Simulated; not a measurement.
# Si4Pd3Ir4, PBE: a self-consistent calculation at fixed positions

Program: an electronic-structure code (development build), plane waves with its own PAW datasets. The cell is a crystal's, with a point defect. It was generated, and needn't be a real material.

## Input

Lengths are in Å, energies in eV and positions fractional. Keys for the starting density, mixing and convergence are left out.

```yaml
crystal:
  lattice:
    - [0.007936, 4.711865, 3.571062]
    - [-0.00694, -4.716966, 3.57782]
    - [5.46753, 0.011142, -3.573679]
  atoms:
    - { symbol: Si, position: [0.683867, 0.309192, 0.972071] }
    - { symbol: Si, position: [0.344976, 0.725488, 0.038969] }
    - { symbol: Si, position: [0.478509, 0.604377, 0.543474] }
    - { symbol: Si, position: [0.060964, 0.94717, 0.467913] }
    - { symbol: Pd, position: [0.882728, 0.545342, 0.740954] }
    - { symbol: Pd, position: [0.895823, 0.065699, 0.777491] }
    - { symbol: Pd, position: [0.294584, 0.122563, 0.226] }
    - { symbol: Ir, position: [0.663804, 0.627541, 0.277432] }
    - { symbol: Ir, position: [0.344226, 0.374117, 0.728008] }
    - { symbol: Ir, position: [0.123787, 0.60979, 0.242615] }
    - { symbol: Ir, position: [0.369131, 0.885885, 0.774249] }
kpoints:
  mp_grid: { grid: [4, 4, 4], shift: [0.0, 0.0, 0.0] }
magnetization:
  spin_polarized: false
scf:
  occupations: { method: fermi_dirac }
  lower_state_search: "off"
hamiltonian:
  pseudopotentials: { kind: paw }
  xc: pbe
basis:
  ecutwfc: 420
```

## Result

- Free energy: -71207.2527 eV per cell, -6473.3866 eV per atom (its zero depends on the PAW datasets)
- Energy extrapolated to zero smearing: -71207.1891 eV per cell
- Valence electrons: 138
- k-points at the start of the run: 36
- Spin: not polarised

Electrons near each atom are the smooth valence density's integral over a sphere (radii in Å: Si 1.40, Pd 1.40, Ir 1.40). The spheres may overlap, only waves up to 11 Å⁻¹ are summed, and the values aren't ionic charges.

| Atom | Electrons |
|---|---|
| Si 1 | 4.28 |
| Si 2 | 4.39 |
| Si 3 | 4.44 |
| Si 4 | 4.49 |
| Pd 5 | 17.27 |
| Pd 6 | 17.28 |
| Pd 7 | 17.24 |
| Ir 8 | 16.36 |
| Ir 9 | 16.34 |
| Ir 10 | 16.33 |
| Ir 11 | 16.38 |

Long-wave Fourier components of the smooth valence density, as its integral over the cell times exp(-iG·r), in electrons:

| h k l | d, Å | Re | Im |
|---|---|---|---|
| 0 0 1 | 5.468 | 2.58 | 15.5 |
| 0 1 -1 | 5.059 | -4.14 | -11.7 |
| 1 0 0 | 5.054 | 2.11 | -15.7 |
| 0 1 0 | 5.051 | -10.2 | 8.13 |
| 1 0 -1 | 5.045 | 11.3 | -8.66 |
| 1 -1 0 | 4.714 | 6.00 | -13.5 |
| 1 -1 1 | 3.576 | -22.0 | -5.51 |
| 1 1 -1 | 3.574 | 5.06 | -14.2 |
| 1 -1 -1 | 3.565 | 6.34 | 6.98 |
| 0 1 -2 | 3.073 | 11.9 | -8.62 |
| 1 0 1 | 3.073 | -9.00 | 4.21 |
| 0 1 1 | 3.069 | 13.8 | 3.62 |
| 1 0 -2 | 3.067 | 3.71 | 8.52 |
| 1 1 0 | 2.992 | -11.2 | -8.85 |

This state isn't known to be the ground state.
